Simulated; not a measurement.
# Ag3Bi3S6, r2SCAN: a self-consistent calculation at fixed positions

Program: an electronic-structure code (development build), plane waves with its own PAW datasets. The cell is a known structure type with other elements put in, then strained and with its atoms displaced. It was generated, and needn't be a real material.

## Input

Lengths are in Å, energies in eV and positions fractional. Keys for the starting density, mixing and convergence are left out.

```yaml
crystal:
  lattice:
    - [4.259989, 0.038558, -0.098935]
    - [-2.096602, 3.42099, 0.035369]
    - [-0.465563, -0.076607, 19.326927]
  atoms:
    - { symbol: Ag, position: [0.017295, 0.014688, 0.000531] }
    - { symbol: Bi, position: [0.946081, 0.980891, 0.499423] }
    - { symbol: Ag, position: [0.308885, 0.668497, 0.681941] }
    - { symbol: Ag, position: [0.716884, 0.370581, 0.323145] }
    - { symbol: Bi, position: [0.34662, 0.675852, 0.159956] }
    - { symbol: Bi, position: [0.654806, 0.376743, 0.835462] }
    - { symbol: S, position: [0.004525, 0.96418, 0.252225] }
    - { symbol: S, position: [0.031369, 0.028846, 0.743023] }
    - { symbol: S, position: [0.328795, 0.6888, 0.93424] }
    - { symbol: S, position: [0.663926, 0.302217, 0.078158] }
    - { symbol: S, position: [0.343503, 0.681932, 0.407063] }
    - { symbol: S, position: [0.667254, 0.308541, 0.59748] }
kpoints:
  mp_grid: { grid: [5, 5, 1], shift: [0.5, 0.5, 0.5] }
magnetization:
  spin_polarized: false
scf:
  occupations: { method: fermi_dirac }
  lower_state_search: "off"
hamiltonian:
  pseudopotentials: { kind: paw }
  xc: r2scan
basis:
  ecutwfc: 500
```

## Result

- Free energy: -65482.3877 eV per cell, -5456.8656 eV per atom (its zero depends on the PAW datasets)
- Energy extrapolated to zero smearing: -65482.3826 eV per cell
- Valence electrons: 138
- k-points at the start of the run: 13
- Spin: not polarised

Electrons near each atom are the smooth valence density's integral over a sphere (radii in Å: Ag 1.40, Bi 1.40, S 1.32). The spheres may overlap, only waves up to 11 Å⁻¹ are summed, and the values aren't ionic charges.

| Atom | Electrons |
|---|---|
| Ag 1 | 17.93 |
| Bi 2 | 12.51 |
| Ag 3 | 17.96 |
| Ag 4 | 17.92 |
| Bi 5 | 12.57 |
| Bi 6 | 12.52 |
| S 7 | 5.25 |
| S 8 | 5.27 |
| S 9 | 5.21 |
| S 10 | 5.27 |
| S 11 | 5.19 |
| S 12 | 5.16 |

Long-wave Fourier components of the smooth valence density, as the integral over the cell of the density times exp(-iG·r), in electrons:

| h k l | d, Å | Re | Im |
|---|---|---|---|
| 0 0 1 | 19.311 | 3.86 | 0.07 |
| 0 0 2 | 9.655 | -3.57 | -0.64 |
| 0 0 3 | 6.437 | 18.2 | -3.21 |
| 0 0 4 | 4.828 | 7.68 | 0.83 |
| 0 0 5 | 3.862 | -9.42 | 2.31 |
| 1 0 0 | 3.650 | 4.09 | 1.49 |
| 1 0 -1 | 3.615 | -8.35 | -3.66 |
| 1 -1 0 | 3.590 | -1.53 | -0.58 |
| 1 0 1 | 3.557 | 14.4 | -7.46 |
| 1 -1 -1 | 3.552 | 14.1 | -3.21 |
| 1 -1 1 | 3.507 | 2.66 | -0.74 |
| 1 0 -2 | 3.465 | 46.2 | -0.04 |
| 0 1 0 | 3.440 | -2.49 | 3.48 |
| 1 -1 -2 | 3.405 | 2.24 | 0.61 |

This state isn't known to be the ground state.
